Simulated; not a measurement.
# CoF3K, PBE +U: a self-consistent calculation at fixed positions

Program: an electronic-structure code (development build), plane waves with its own PAW datasets. The cell is a known structure type with other elements put in, at an estimated volume. It was generated, and needn't be a real material.

## Input

Lengths are in Å, energies in eV and positions fractional. Keys for the starting density, mixing and convergence are left out.

```yaml
crystal:
  lattice:
    - [4.21058249, 0.0, 0.0]
    - [0.0, 4.21058249, 0.0]
    - [0.0, 0.0, 4.21058249]
  atoms:
    - { symbol: Co, position: [0.0, 0.0, 0.0], spin: 3.0 }
    - { symbol: F, position: [0.5, 0.0, 0.0] }
    - { symbol: F, position: [0.0, 0.5, 0.0] }
    - { symbol: F, position: [0.0, 0.0, 0.5] }
    - { symbol: K, position: [0.5, 0.5, 0.5] }
kpoints:
  mp_grid: { grid: [4, 4, 4], shift: [0.0, 0.0, 0.0] }
magnetization:
  spin_polarized: true
scf:
  occupations: { method: fermi_dirac, width: 0.091 }
hamiltonian:
  pseudopotentials: { kind: paw }
  xc: pbe
  hubbard:
    projectors: all-electron-ortho-atomic
    sites: [{ species: Co, l: d, u_eff: 2.17 }]
basis:
  ecutwfc: 420
```

## Result

- Free energy: -9091.2829 eV per cell, -1818.2566 eV per atom (its zero depends on the PAW datasets)
- Energy extrapolated to zero smearing: -9091.2829 eV per cell
- Valence electrons: 47
- k-points at the start of the run: 36 (the crystal's symmetry wasn't imposed)
- Spin: collinear
- Total spin moment of the cell: about 3.0 μB

Electrons near each atom are the smooth valence density's integral over a sphere (radii in Å: Co 1.39, F 0.96, K 1.40). The spheres may overlap, only waves up to 11 Å⁻¹ are summed, and the values aren't ionic charges. The spin moments are the program's own, from other spheres that don't overlap.

| Atom | Electrons | Spin moment, μB |
|---|---|---|
| Co 1 | 16.16 | 2.64 |
| F 2 | 6.70 | 0.06 |
| F 3 | 6.70 | 0.06 |
| F 4 | 6.70 | 0.06 |
| K 5 | 7.83 | 0.00 |

Eigenvalues of the Hubbard occupation matrices (spin up; spin down):

- Co 1 3d: 1.00 1.00 1.00 1.00 1.00; 0.04 0.09 0.09 1.00 1.00

Long-wave Fourier components of the smooth valence density, as its integral over the cell times exp(-iG·r), in electrons:

| h k l | d, Å | Re | Im |
|---|---|---|---|
| 0 0 1 | 4.211 | 13.9 | 0.00 |
| 0 1 0 | 4.211 | 13.9 | 0.00 |
| 1 0 0 | 4.211 | 13.9 | 0.00 |
| 0 1 1 | 2.977 | 11.9 | 0.00 |
| 0 1 -1 | 2.977 | 11.8 | 0.00 |
| 1 0 1 | 2.977 | 11.9 | 0.00 |
| 1 0 -1 | 2.977 | 11.8 | 0.00 |
| 1 1 0 | 2.977 | 11.9 | 0.00 |
| 1 -1 0 | 2.977 | 11.8 | 0.00 |
| 1 1 1 | 2.431 | -7.32 | 0.00 |
| 1 1 -1 | 2.431 | -7.36 | 0.00 |
| 1 -1 1 | 2.431 | -7.36 | 0.00 |
| 1 -1 -1 | 2.431 | -7.36 | 0.00 |
| 0 0 2 | 2.105 | 25.9 | 0.00 |

This state isn't known to be the ground state.
